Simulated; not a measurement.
# HfTe4Ag2Rb2, a composed functional: a self-consistent calculation at fixed positions

Program: an electronic-structure code (development build), plane waves with its own PAW datasets. The cell is a known structure type with other elements put in, at an estimated volume. It was generated, and needn't be a real material.

## Input

Lengths are in Å, energies in eV and positions fractional. Keys for the starting density, mixing and convergence are left out.

```yaml
crystal:
  lattice:
    - [6.489387, 0.0, 0.0]
    - [3.244693, -7.560315, 0.0]
    - [0.0, 0.0, -6.499358]
  atoms:
    - { symbol: Hf, position: [0.0, 0.0, 0.0] }
    - { symbol: Te, position: [0.13618, 0.21242, 0.24098] }
    - { symbol: Te, position: [0.86382, 0.78758, 0.24098] }
    - { symbol: Te, position: [0.3486, 0.78758, 0.75902] }
    - { symbol: Te, position: [0.6514, 0.21242, 0.75902] }
    - { symbol: Ag, position: [0.0, 0.0, 0.5] }
    - { symbol: Ag, position: [0.5, 0.0, 0.0] }
    - { symbol: Rb, position: [0.5, 0.5, 0.2603] }
    - { symbol: Rb, position: [0.0, 0.5, 0.7397] }
kpoints:
  mp_grid: { grid: [3, 3, 3], shift: [0.0, 0.0, 0.0] }
magnetization:
  spin_polarized: false
scf:
  occupations: { method: fermi_dirac }
  lower_state_search: "off"
hamiltonian:
  pseudopotentials: { kind: paw }
  xc: { exchange: r2scan, correlation: pbesol }
basis:
  ecutwfc: 500
```

## Result

- Free energy: -65565.1094 eV per cell, -7285.0122 eV per atom (its zero depends on the PAW datasets)
- Energy extrapolated to zero smearing: -65565.1094 eV per cell
- Valence electrons: 146
- k-points at the start of the run: 8
- Spin: not polarised

Electrons near each atom are the smooth valence density's integral over a sphere (radii in Å: Hf 1.40, Te 1.40, Ag 1.40, Rb 1.40). The spheres may overlap, only waves up to 11 Å⁻¹ are summed, and the values aren't ionic charges.

| Atom | Electrons |
|---|---|
| Hf 1 | 23.92 |
| Te 2 | 14.23 |
| Te 3 | 14.23 |
| Te 4 | 14.23 |
| Te 5 | 14.23 |
| Ag 6 | 18.08 |
| Ag 7 | 18.08 |
| Rb 8 | 7.45 |
| Rb 9 | 7.45 |

Long-wave Fourier components of the smooth valence density, as its integral over the cell times exp(-iG·r), in electrons:

| h k l | d, Å | Re | Im |
|---|---|---|---|
| 0 1 0 | 7.560 | 57.7 | 0.00 |
| 0 0 1 | 6.499 | 25.6 | 0.00 |
| 1 0 0 | 5.963 | 25.0 | 0.00 |
| 1 1 0 | 5.963 | 25.0 | 0.00 |
| 0 1 1 | 4.928 | 23.2 | 0.00 |
| 0 1 -1 | 4.928 | 23.2 | 0.00 |
| 1 0 1 | 4.394 | -9.85 | -18.4 |
| 1 0 -1 | 4.394 | -9.85 | 18.4 |
| 1 1 1 | 4.394 | -9.85 | 18.4 |
| 1 1 -1 | 4.394 | -9.85 | -18.4 |
| 1 -1 0 | 3.981 | 19.0 | 0.00 |
| 1 2 0 | 3.981 | 19.0 | 0.00 |
| 0 2 0 | 3.780 | 19.2 | 0.00 |
| 1 2 1 | 3.394 | -8.86 | 47.3 |

This state isn't known to be the ground state.
